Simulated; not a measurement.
# HfCo3B2, a composed functional: a self-consistent calculation at fixed positions

Program: an electronic-structure code (development build), plane waves with its own PAW datasets. The cell is a known structure type with other elements put in, at an estimated volume. It was generated, and needn't be a real material.

## Input

Lengths are in Å, energies in eV and positions fractional. Keys for the starting density, mixing and convergence are left out.

```yaml
crystal:
  lattice:
    - [2.445408, 4.23557, 0.0]
    - [-2.445408, 4.23557, 0.0]
    - [0.0, 0.0, 3.060406]
  atoms:
    - { symbol: Hf, position: [0.0, 0.0, 0.0] }
    - { symbol: Co, position: [0.5, 0.5, 0.5] }
    - { symbol: Co, position: [0.5, 0.0, 0.5] }
    - { symbol: Co, position: [0.0, 0.5, 0.5] }
    - { symbol: B, position: [0.3333, 0.3334, 0.0] }
    - { symbol: B, position: [0.6666, 0.6667, 0.0] }
kpoints:
  mp_grid: { grid: [3, 3, 4], shift: [0, 0, 0] }
magnetization:
  spin_polarized: false
scf:
  occupations: { method: cold, width: 0.2135 }
hamiltonian:
  pseudopotentials: { kind: paw }
  xc:
    exchange: pbe
    correlation: pbe
    exx: { coeff: 0.202, omega: 0.112 }
basis:
  ecutwfc: 420
```

## Result

The hybrid ran on the mesh above. Its free energy and density were then corrected to a 4×4×6 mesh, by adding the change that a PBE run showed between the two meshes.

- Free energy: -31408.9274 eV per cell, -5234.8212 eV per atom (its zero depends on the PAW datasets)
- Valence electrons: 83
- k-points at the start of the run: 12
- Spin: not polarised

Electrons near each atom are the smooth valence density's integral over a sphere (radii in Å: Hf 1.40, Co 1.39, B 1.15). The spheres may overlap, only waves up to 11 Å⁻¹ are summed, and the values aren't ionic charges.

| Atom | Electrons |
|---|---|
| Hf 1 | 23.75 |
| Co 2 | 17.55 |
| Co 3 | 17.55 |
| Co 4 | 17.55 |
| B 5 | 3.06 |
| B 6 | 3.06 |

Long-wave Fourier components of the smooth valence density, as its integral over the cell times exp(-iG·r), in electrons:

| h k l | d, Å | Re | Im |
|---|---|---|---|
| 0 1 0 | 4.236 | 4.20 | 0.00 |
| 1 0 0 | 4.236 | 4.20 | 0.00 |
| 1 1 0 | 4.236 | 4.21 | 0.00 |
| 0 0 1 | 3.060 | -18.0 | 0.00 |
| 0 1 1 | 2.481 | 25.3 | 0.00 |
| 0 1 -1 | 2.481 | 25.3 | 0.00 |
| 1 0 1 | 2.481 | 25.3 | 0.00 |
| 1 0 -1 | 2.481 | 25.3 | 0.00 |
| 1 1 1 | 2.481 | 25.3 | 0.00 |
| 1 1 -1 | 2.481 | 25.3 | 0.00 |
| 1 -1 0 | 2.445 | 5.34 | 0.00 |
| 1 2 0 | 2.445 | 5.34 | 0.00 |
| 2 1 0 | 2.445 | 5.34 | 0.00 |
| 0 2 0 | 2.118 | 42.3 | 0.00 |

This state isn't known to be the ground state.
